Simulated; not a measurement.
# Pr2N2, r2SCAN: a self-consistent calculation at fixed positions

Program: an electronic-structure code (development build), plane waves with its own PAW datasets. The cell is strained, with displaced atoms. It was generated, and needn't be a real material.

## Input

Lengths are in Å, energies in eV and positions fractional. Keys for the starting density, mixing and convergence are left out.

```yaml
crystal:
  lattice:
    - [-2.491686, 5.076683, 2.49274]
    - [2.538167, -0.010792, 2.560805]
    - [2.547252, 2.576063, -0.019877]
  atoms:
    - { symbol: Pr, position: [0.257096, 0.774732, 0.495609] }
    - { symbol: Pr, position: [0.741672, 0.236227, 0.475549] }
    - { symbol: "N", position: [0.040194, 0.021661, 0.959245] }
    - { symbol: "N", position: [0.520414, 0.389559, 0.064884] }
kpoints:
  mp_grid: { grid: [3, 6, 6], shift: [0.5, 0.0, 0.0] }
magnetization:
  spin_polarized: false
scf:
  occupations: { method: fermi_dirac }
  lower_state_search: standard
hamiltonian:
  pseudopotentials: { kind: paw }
  xc: r2scan
basis:
  ecutwfc: 500
```

## Result

- Free energy: -14670.9278 eV per cell, -3667.7319 eV per atom (its zero depends on the PAW datasets)
- Energy extrapolated to zero smearing: -14670.7202 eV per cell
- Valence electrons: 36
- k-points at the start of the run: 56
- Spin: not polarised

Electrons near each atom are the smooth valence density's integral over a sphere (radii in Å: Pr 1.40, N 1.02). The spheres may overlap, only waves up to 11 Å⁻¹ are summed, and the values aren't ionic charges.

| Atom | Electrons |
|---|---|
| Pr 1 | 10.58 |
| Pr 2 | 10.55 |
| N 3 | 4.79 |
| N 4 | 4.90 |

Long-wave Fourier components of the smooth valence density, as the integral over the cell of the density times exp(-iG·r), in electrons:

| h k l | d, Å | Re | Im |
|---|---|---|---|
| 1 0 0 | 5.808 | -1.07 | -0.58 |
| 1 0 1 | 3.110 | 1.82 | 2.03 |
| 0 1 0 | 3.097 | 2.22 | -2.90 |
| 0 1 1 | 3.067 | -1.99 | -0.71 |
| 0 0 1 | 2.970 | -4.36 | -1.52 |
| 1 -1 0 | 2.956 | -5.09 | -3.40 |
| 1 1 1 | 2.939 | -3.69 | -0.55 |
| 2 0 0 | 2.904 | -4.30 | -2.63 |
| 2 0 1 | 2.559 | 13.7 | -1.82 |
| 1 1 0 | 2.553 | 13.7 | 0.24 |
| 1 -1 -1 | 2.531 | 13.8 | -2.74 |
| 1 0 -1 | 2.340 | -0.37 | -2.07 |
| 2 -1 0 | 2.332 | 0.74 | 1.22 |
| 2 1 1 | 2.328 | 1.77 | -0.96 |

This state isn't known to be the ground state. Spin polarisation was switched off, and a magnetic state may lie much lower.
